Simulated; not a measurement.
# As2Ag6Se6, a composed functional: a self-consistent calculation at fixed positions

Program: an electronic-structure code (development build), plane waves with its own PAW datasets. The cell is strained, with displaced atoms. It was generated, and needn't be a real material.

## Input

Lengths are in Å, energies in eV and positions fractional. Keys for the starting density, mixing and convergence are left out.

```yaml
crystal:
  lattice:
    - [5.889659, 3.554461, 3.047891]
    - [-5.669123, 3.302908, 2.902182]
    - [-0.107583, -6.833357, 2.948211]
  atoms:
    - { symbol: As, position: [0.009445, 0.99298, 0.990277] }
    - { symbol: As, position: [0.514506, 0.513359, 0.503989] }
    - { symbol: Ag, position: [0.474052, 0.284906, 0.921533] }
    - { symbol: Ag, position: [0.902502, 0.465106, 0.271469] }
    - { symbol: Ag, position: [0.267194, 0.922715, 0.479658] }
    - { symbol: Ag, position: [0.424489, 0.787275, 0.984873] }
    - { symbol: Ag, position: [0.781754, 0.957459, 0.41528] }
    - { symbol: Ag, position: [0.970686, 0.403787, 0.778059] }
    - { symbol: Se, position: [0.575849, 0.234227, 0.269785] }
    - { symbol: Se, position: [0.272932, 0.578895, 0.255237] }
    - { symbol: Se, position: [0.234793, 0.282578, 0.586821] }
    - { symbol: Se, position: [0.759437, 0.752938, 0.066498] }
    - { symbol: Se, position: [0.747003, 0.081821, 0.764268] }
    - { symbol: Se, position: [0.073326, 0.758356, 0.747575] }
kpoints:
  mp_grid: { grid: [3, 3, 3], shift: [0.0, 0.5, 0.0] }
magnetization:
  spin_polarized: false
scf:
  occupations: { method: fermi_dirac }
  lower_state_search: "off"
hamiltonian:
  pseudopotentials: { kind: paw }
  xc: { exchange: r2scan, correlation: pbesol }
basis:
  ecutwfc: 500
```

## Result

- Free energy: -88320.7951 eV per cell, -6308.6282 eV per atom (its zero depends on the PAW datasets)
- Energy extrapolated to zero smearing: -88320.7948 eV per cell
- Valence electrons: 240
- k-points at the start of the run: 14
- Spin: not polarised

Electrons near each atom are the smooth valence density's integral over a sphere (radii in Å: As 1.40, Ag 1.40, Se 1.40). The spheres may overlap, only waves up to 11 Å⁻¹ are summed, and the values aren't ionic charges.

| Atom | Electrons |
|---|---|
| As 1 | 13.85 |
| As 2 | 13.77 |
| Ag 3 | 17.95 |
| Ag 4 | 17.90 |
| Ag 5 | 17.95 |
| Ag 6 | 17.98 |
| Ag 7 | 17.96 |
| Ag 8 | 18.03 |
| Se 9 | 15.02 |
| Se 10 | 15.03 |
| Se 11 | 14.97 |
| Se 12 | 15.07 |
| Se 13 | 15.06 |
| Se 14 | 15.11 |

Long-wave Fourier components of the smooth valence density, as its integral over the cell times exp(-iG·r), in electrons:

| h k l | d, Å | Re | Im |
|---|---|---|---|
| 1 0 0 | 6.802 | 0.28 | 2.99 |
| 0 0 1 | 6.705 | 0.74 | 1.60 |
| 0 1 0 | 6.549 | 0.54 | 0.80 |
| 1 0 -1 | 5.997 | -15.0 | -4.10 |
| 0 1 -1 | 5.775 | -11.7 | -0.08 |
| 1 -1 0 | 5.774 | -8.89 | 1.47 |
| 1 1 -1 | 4.451 | -0.91 | 0.10 |
| 1 -1 -1 | 4.395 | -0.18 | -2.61 |
| 1 -1 1 | 4.356 | -2.19 | 0.53 |
| 1 1 0 | 4.087 | 10.5 | 24.2 |
| 1 0 1 | 4.086 | 8.81 | 31.9 |
| 0 1 1 | 4.044 | 13.7 | 25.3 |
| 2 0 -1 | 3.613 | 30.6 | -11.4 |
| 1 0 -2 | 3.569 | -28.8 | -14.9 |

This state isn't known to be the ground state.
